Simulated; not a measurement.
# K4P4Na2In2, r2SCAN: a self-consistent calculation at fixed positions

Program: an electronic-structure code (development build), plane waves with its own PAW datasets. The cell is strained, with displaced atoms. It was generated, and needn't be a real material.

## Input

Lengths are in Å, energies in eV and positions fractional. Keys for the starting density, mixing and convergence are left out.

```yaml
crystal:
  lattice:
    - [0.018287, 0.080944, 6.391595]
    - [6.46792, -0.017224, 0.018347]
    - [3.205522, 7.163428, -3.095656]
  atoms:
    - { symbol: K, position: [0.848174, 0.413013, 0.638775] }
    - { symbol: K, position: [0.185856, 0.563763, 0.362013] }
    - { symbol: K, position: [0.697447, 0.07036, 0.360735] }
    - { symbol: K, position: [0.319429, 0.960224, 0.645218] }
    - { symbol: P, position: [0.607744, 0.634753, 0.188803] }
    - { symbol: P, position: [0.4021, 0.374881, 0.810417] }
    - { symbol: P, position: [0.895147, 0.824863, 0.808784] }
    - { symbol: P, position: [0.09577, 0.193151, 0.188179] }
    - { symbol: Na, position: [0.271802, 0.000934, 0.012089] }
    - { symbol: Na, position: [0.761299, 0.979698, 0.028463] }
    - { symbol: In, position: [0.733252, 0.500518, 0.999333] }
    - { symbol: In, position: [0.28295, 0.477186, 0.013959] }
kpoints:
  mp_grid: { grid: [3, 3, 3], shift: [0.5, 0.0, 0.5] }
magnetization:
  spin_polarized: false
scf:
  occupations: { method: fermi_dirac }
  lower_state_search: "off"
hamiltonian:
  pseudopotentials: { kind: paw }
  xc: r2scan
basis:
  ecutwfc: 500
```

## Result

- Free energy: -23413.2404 eV per cell, -1951.1034 eV per atom (its zero depends on the PAW datasets)
- Energy extrapolated to zero smearing: -23413.2404 eV per cell
- Valence electrons: 100
- k-points at the start of the run: 14
- Spin: not polarised

Electrons near each atom are the smooth valence density's integral over a sphere (radii in Å: K 1.40, P 1.39, Na 1.40, In 1.40). The spheres may overlap, only waves up to 11 Å⁻¹ are summed, and the values aren't ionic charges.

| Atom | Electrons |
|---|---|
| K 1 | 7.85 |
| K 2 | 7.86 |
| K 3 | 7.87 |
| K 4 | 7.85 |
| P 5 | 4.65 |
| P 6 | 4.64 |
| P 7 | 4.44 |
| P 8 | 4.56 |
| Na 9 | 8.45 |
| Na 10 | 8.49 |
| In 11 | 11.68 |
| In 12 | 11.68 |

Long-wave Fourier components of the smooth valence density, as its integral over the cell times exp(-iG·r), in electrons:

| h k l | d, Å | Re | Im |
|---|---|---|---|
| 0 0 1 | 7.211 | 26.3 | -2.77 |
| 0 1 0 | 5.913 | -7.30 | -2.82 |
| 1 0 0 | 5.898 | -2.13 | 0.16 |
| 0 1 1 | 5.889 | -7.05 | 0.93 |
| 1 0 -1 | 5.788 | -5.78 | 0.04 |
| 1 1 0 | 4.559 | -1.58 | 0.17 |
| 1 -1 -1 | 4.532 | 3.08 | -0.73 |
| 1 0 1 | 3.889 | -3.60 | 0.64 |
| 1 1 1 | 3.878 | 9.91 | -1.51 |
| 1 -1 0 | 3.876 | -2.71 | 1.30 |
| 0 1 -1 | 3.868 | -4.24 | 0.93 |
| 0 1 2 | 3.848 | -5.11 | -2.95 |
| 1 1 -1 | 3.829 | -9.18 | 0.82 |
| 1 -1 -2 | 3.800 | 9.82 | -1.13 |

This state isn't known to be the ground state.
